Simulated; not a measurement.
# H6Zr2Be2, r2SCAN: a self-consistent calculation at fixed positions

Program: an electronic-structure code (development build), plane waves with its own PAW datasets. The cell is a slab in vacuum. It was generated, and needn't be a real material.

## Input

Lengths are in Å, energies in eV and positions fractional. Keys for the starting density, mixing and convergence are left out.

```yaml
crystal:
  lattice:
    - [4.038893, 0.0, 0.0]
    - [-0.254916, 5.013602, 0.0]
    - [0.0, 0.0, 18.196013]
  atoms:
    - { symbol: H, position: [0.615796, 0.242133, 0.218506] }
    - { symbol: H, position: [0.921307, 0.740874, 0.120394] }
    - { symbol: Zr, position: [0.836418, 0.740151, 0.263018] }
    - { symbol: Zr, position: [0.712751, 0.253639, 0.079047] }
    - { symbol: H, position: [0.314659, 0.442966, 0.282695] }
    - { symbol: H, position: [0.236168, 0.95082, 0.059252] }
    - { symbol: H, position: [0.225363, 0.544204, 0.057691] }
    - { symbol: H, position: [0.350287, 0.037477, 0.282916] }
    - { symbol: Be, position: [0.427807, 0.242949, 0.260678] }
    - { symbol: Be, position: [0.129097, 0.744726, 0.080288] }
kpoints:
  mp_grid: { grid: [5, 4, 1], shift: [0.0, 0.5, 0.0] }
magnetization:
  spin_polarized: false
scf:
  occupations: { method: fermi_dirac, width: 0.0196 }
  lower_state_search: "off"
hamiltonian:
  pseudopotentials: { kind: paw }
  xc: r2scan
basis:
  ecutwfc: 500
```

## Result

- Free energy: -8662.2351 eV per cell, -866.2235 eV per atom (its zero depends on the PAW datasets)
- Energy extrapolated to zero smearing: -8662.2319 eV per cell
- Valence electrons: 34
- k-points at the start of the run: 10
- Spin: not polarised

Electrons near each atom are the smooth valence density's integral over a sphere (radii in Å: H 0.66, Zr 1.40, Be 1.31). The spheres may overlap, only waves up to 11 Å⁻¹ are summed, and the values aren't ionic charges.

| Atom | Electrons |
|---|---|
| H 1 | 0.81 |
| H 2 | 0.79 |
| Zr 3 | 9.65 |
| Zr 4 | 9.65 |
| H 5 | 0.76 |
| H 6 | 0.78 |
| H 7 | 0.77 |
| H 8 | 0.79 |
| Be 9 | 3.17 |
| Be 10 | 3.13 |

Long-wave Fourier components of the smooth valence density, as its integral over the cell times exp(-iG·r), in electrons:

| h k l | d, Å | Re | Im |
|---|---|---|---|
| 0 0 1 | 18.196 | 13.3 | -24.5 |
| 0 0 2 | 9.098 | -6.84 | -10.5 |
| 0 0 3 | 6.065 | 4.21 | -0.34 |
| 0 1 0 | 5.014 | -0.73 | -0.04 |
| 0 1 1 | 4.833 | 2.80 | -5.15 |
| 0 1 -1 | 4.833 | -3.27 | -6.27 |
| 0 0 4 | 4.549 | 6.31 | -14.3 |
| 0 1 2 | 4.391 | -5.53 | -8.55 |
| 0 1 -2 | 4.391 | 6.00 | -8.90 |
| 1 0 0 | 4.034 | 1.42 | 10.6 |
| 1 0 1 | 3.938 | 7.64 | 2.87 |
| 1 0 -1 | 3.938 | -8.25 | 5.98 |
| 0 1 3 | 3.864 | -10.6 | 0.83 |
| 0 1 -3 | 3.864 | 10.4 | 1.03 |

This state isn't known to be the ground state.
